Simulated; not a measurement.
# Mo2Al2B2, r2SCAN: a self-consistent calculation at fixed positions

Program: an electronic-structure code (development build), plane waves with its own PAW datasets. The cell matches entry 4343331 of the Crystallography Open Database, at 1.038 times its volume per atom.

## Input

Lengths are in Å, energies in eV and positions fractional. Keys for the starting density, mixing and convergence are left out.

```yaml
crystal:
  lattice:
    - [1.61927414, 7.04761643, 0.0]
    - [1.61927414, -7.04761643, 0.0]
    - [0.0, 0.0, -3.13224022]
  atoms:
    - { symbol: Mo, position: [0.41052, 0.58948, 0.75] }
    - { symbol: Mo, position: [0.58948, 0.41052, 0.25] }
    - { symbol: Al, position: [0.19849, 0.80151, 0.75] }
    - { symbol: Al, position: [0.80151, 0.19849, 0.25] }
    - { symbol: B, position: [0.9662, 0.0338, 0.25] }
    - { symbol: B, position: [0.0338, 0.9662, 0.75] }
kpoints:
  mp_grid: { grid: [6, 6, 6], shift: [0.0, 0.0, 0.5] }
magnetization:
  spin_polarized: false
scf:
  occupations: { method: fermi_dirac }
  lower_state_search: "off"
hamiltonian:
  pseudopotentials: { kind: paw }
  xc: r2scan
basis:
  ecutwfc: 500
```

## Result

- Free energy: -11331.9832 eV per cell, -1888.6639 eV per atom (its zero depends on the PAW datasets)
- Energy extrapolated to zero smearing: -11331.9574 eV per cell
- Valence electrons: 40
- k-points at the start of the run: 39
- Spin: not polarised

Electrons near each atom are the smooth valence density's integral over a sphere (radii in Å: Mo 1.40, Al 1.40, B 1.15). The spheres may overlap, only waves up to 11 Å⁻¹ are summed, and the values aren't ionic charges.

| Atom | Electrons |
|---|---|
| Mo 1 | 12.91 |
| Mo 2 | 12.91 |
| Al 3 | 2.45 |
| Al 4 | 2.45 |
| B 5 | 3.21 |
| B 6 | 3.21 |

Long-wave Fourier components of the smooth valence density, as its integral over the cell times exp(-iG·r), in electrons:

| h k l | d, Å | Re | Im |
|---|---|---|---|
| 1 -1 0 | 7.048 | 11.8 | 0.00 |
| 2 -2 0 | 3.524 | -8.56 | 0.00 |
| 0 1 0 | 3.156 | -10.5 | 0.00 |
| 1 0 0 | 3.156 | -10.5 | 0.00 |
| 1 -1 1 | 2.862 | -11.7 | 0.00 |
| 1 -1 -1 | 2.862 | 11.7 | 0.00 |
| 1 -2 0 | 2.667 | 2.96 | 0.00 |
| 2 -1 0 | 2.667 | 2.96 | 0.00 |
| 3 -3 0 | 2.349 | -10.3 | 0.00 |
| 2 -2 1 | 2.341 | -7.49 | 0.00 |
| 2 -2 -1 | 2.341 | 7.49 | 0.00 |
| 0 1 1 | 2.223 | -5.75 | 0.00 |
| 0 1 -1 | 2.223 | 5.75 | 0.00 |
| 1 0 1 | 2.223 | 5.75 | 0.00 |

This state isn't known to be the ground state.
